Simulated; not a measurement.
# TaCuN2, a composed functional: a self-consistent calculation at fixed positions

Program: an electronic-structure code (development build), plane waves with its own PAW datasets. The cell is strained, with displaced atoms. It was generated, and needn't be a real material.

## Input

Lengths are in Å, energies in eV and positions fractional. Keys for the starting density, mixing and convergence are left out.

```yaml
crystal:
  lattice:
    - [3.277277, -0.083284, -0.054168]
    - [-1.710765, 2.716504, -0.008934]
    - [-0.052317, -1.860325, 6.081116]
  atoms:
    - { symbol: Ta, position: [0.475892, 0.987296, 0.481804] }
    - { symbol: Cu, position: [0.0096, 0.988303, 0.991351], spin: 1.0 }
    - { symbol: "N", position: [0.154927, 0.271351, 0.383317] }
    - { symbol: "N", position: [0.906062, 0.780884, 0.62942] }
kpoints:
  mp_grid: { grid: [4, 4, 2], shift: [0, 0, 0] }
magnetization:
  spin_polarized: true
scf:
  occupations: { method: fermi_dirac }
hamiltonian:
  pseudopotentials: { kind: paw }
  xc:
    exchange: pbe
    correlation: pbe
    exx: { coeff: 0.404, omega: 0.279 }
basis:
  ecutwfc: 420
```

## Result

The hybrid ran on the mesh above. Its free energy and density were then corrected to a 7×7×3 mesh, by adding the change that a PBE run showed between the two meshes.

- Free energy: -17323.7665 eV per cell, -4330.9416 eV per atom (its zero depends on the PAW datasets)
- Valence electrons: 42
- k-points at the start of the run: 20
- Spin: collinear, with every site's spin moment under 0.01 μB

Electrons near each atom are the smooth valence density's integral over a sphere (radii in Å: Ta 1.40, Cu 1.40, N 1.02). The spheres may overlap, only waves up to 11 Å⁻¹ are summed, and the values aren't ionic charges.

| Atom | Electrons |
|---|---|
| Ta 1 | 12.32 |
| Cu 2 | 18.14 |
| N 3 | 5.39 |
| N 4 | 5.16 |

Long-wave Fourier components of the smooth valence density, as its integral over the cell times exp(-iG·r), in electrons:

| h k l | d, Å | Re | Im |
|---|---|---|---|
| 0 0 1 | 6.053 | 0.39 | 0.09 |
| 0 0 2 | 3.026 | 21.1 | 3.09 |
| 1 -1 0 | 2.831 | 13.1 | -2.47 |
| 1 -1 1 | 2.715 | 19.3 | -0.08 |
| 1 0 0 | 2.680 | 12.8 | -2.60 |
| 0 1 -1 | 2.654 | 12.6 | -0.09 |
| 1 0 -1 | 2.643 | 19.0 | -1.32 |
| 0 1 0 | 2.544 | 18.8 | 1.33 |
| 1 -1 -1 | 2.436 | 12.1 | -2.69 |
| 0 1 -2 | 2.330 | 12.0 | -0.64 |
| 1 0 1 | 2.295 | 11.9 | 2.31 |
| 1 -1 2 | 2.230 | 4.93 | -1.22 |
| 1 0 -2 | 2.227 | 4.57 | -1.38 |
| 0 1 1 | 2.124 | 4.87 | 1.48 |

This state isn't known to be the ground state.
